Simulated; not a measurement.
# Sb2Tb2Mn2F2, PBE: a self-consistent calculation at fixed positions

Program: an electronic-structure code (development build), plane waves with its own PAW datasets. The cell is a known structure type with other elements put in, at an estimated volume. It was generated, and needn't be a real material.

## Input

Lengths are in Å, energies in eV and positions fractional. Keys for the starting density, mixing and convergence are left out.

```yaml
crystal:
  lattice:
    - [4.27062548, 0.0, 0.0]
    - [0.0, 4.27062548, 0.0]
    - [0.0, 0.0, 9.34496845]
  atoms:
    - { symbol: Sb, position: [0.0, 0.5, 0.31903] }
    - { symbol: Sb, position: [0.5, 0.0, 0.68097] }
    - { symbol: Tb, position: [0.5, 0.0, 0.13954], spin: 6, spin_axis: [0.0, 0.0, 1.0] }
    - { symbol: Tb, position: [0.0, 0.5, 0.86046], spin: -6, spin_axis: [0.0, 0.0, 1.0] }
    - { symbol: Mn, position: [0.0, 0.0, 0.5], spin: 4.5, spin_axis: [0.0, 0.0, 1.0] }
    - { symbol: Mn, position: [0.5, 0.5, 0.5], spin: -4.5, spin_axis: [0.0, 0.0, 1.0] }
    - { symbol: F, position: [0.5, 0.5, 0.0] }
    - { symbol: F, position: [0.0, 0.0, 0.0] }
kpoints:
  mp_grid: { grid: [4, 4, 2], shift: [0.0, 0.0, 0.0] }
magnetization:
  noncollinear: true
  spin_orbit: false
scf:
  occupations: { method: fermi_dirac, width: 0.0206 }
hamiltonian:
  pseudopotentials: { kind: paw }
  xc: pbe
basis:
  ecutwfc: 420
```

## Result

- Free energy: -42277.5265 eV per cell, -5284.6908 eV per atom (its zero depends on the PAW datasets)
- Energy extrapolated to zero smearing: -42277.5155 eV per cell
- Valence electrons: 112
- k-points at the start of the run: 18
- Spin: spinor wavefunctions
- Total spin moment of the cell: about (0.0, 0.0, 0.0) μB

Electrons near each atom are the smooth valence density's integral over a sphere (radii in Å: Sb 1.40, Tb 1.40, Mn 1.40, F 0.96). The spheres may overlap, only waves up to 11 Å⁻¹ are summed, and the values aren't ionic charges. The spin moments are the program's own, under a smooth weight round each atom that overlaps its neighbours', so an atom can show some of a neighbour's spin and they needn't add up to the total.

| Atom | Electrons | Spin moment (x, y, z), μB |
|---|---|---|
| Sb 1 | 13.28 | 0.00, 0.00, -0.01 |
| Sb 2 | 13.28 | 0.00, 0.00, 0.01 |
| Tb 3 | 16.67 | 0.00, 0.00, 5.26 |
| Tb 4 | 16.67 | 0.00, 0.00, -5.26 |
| Mn 5 | 14.17 | 0.00, 0.00, 3.33 |
| Mn 6 | 14.17 | 0.00, 0.00, -3.33 |
| F 7 | 6.71 | 0.00, 0.00, 0.00 |
| F 8 | 6.71 | 0.00, 0.00, 0.00 |

Long-wave Fourier components of the smooth valence density, as its integral over the cell times exp(-iG·r), in electrons:

| h k l | d, Å | Re | Im |
|---|---|---|---|
| 0 0 1 | 9.345 | -4.27 | 0.00 |
| 0 0 2 | 4.673 | 17.1 | 0.00 |
| 0 1 1 | 3.884 | 0.00 | -1.50 |
| 0 1 -1 | 3.884 | 0.00 | 1.50 |
| 1 0 1 | 3.884 | 0.00 | 1.49 |
| 1 0 -1 | 3.884 | 0.00 | -1.49 |
| 0 1 2 | 3.152 | 0.00 | -37.7 |
| 0 1 -2 | 3.152 | 0.00 | 37.7 |
| 1 0 2 | 3.152 | 0.00 | 37.7 |
| 1 0 -2 | 3.152 | 0.00 | -37.7 |
| 0 0 3 | 3.115 | -13.2 | 0.00 |
| 1 1 0 | 3.020 | -9.48 | 0.00 |
| 1 -1 0 | 3.020 | -9.48 | 0.00 |
| 1 1 1 | 2.873 | -16.7 | 0.00 |

This state isn't known to be the ground state. An open f shell has many self-consistent states, and a run often ends in a higher one.
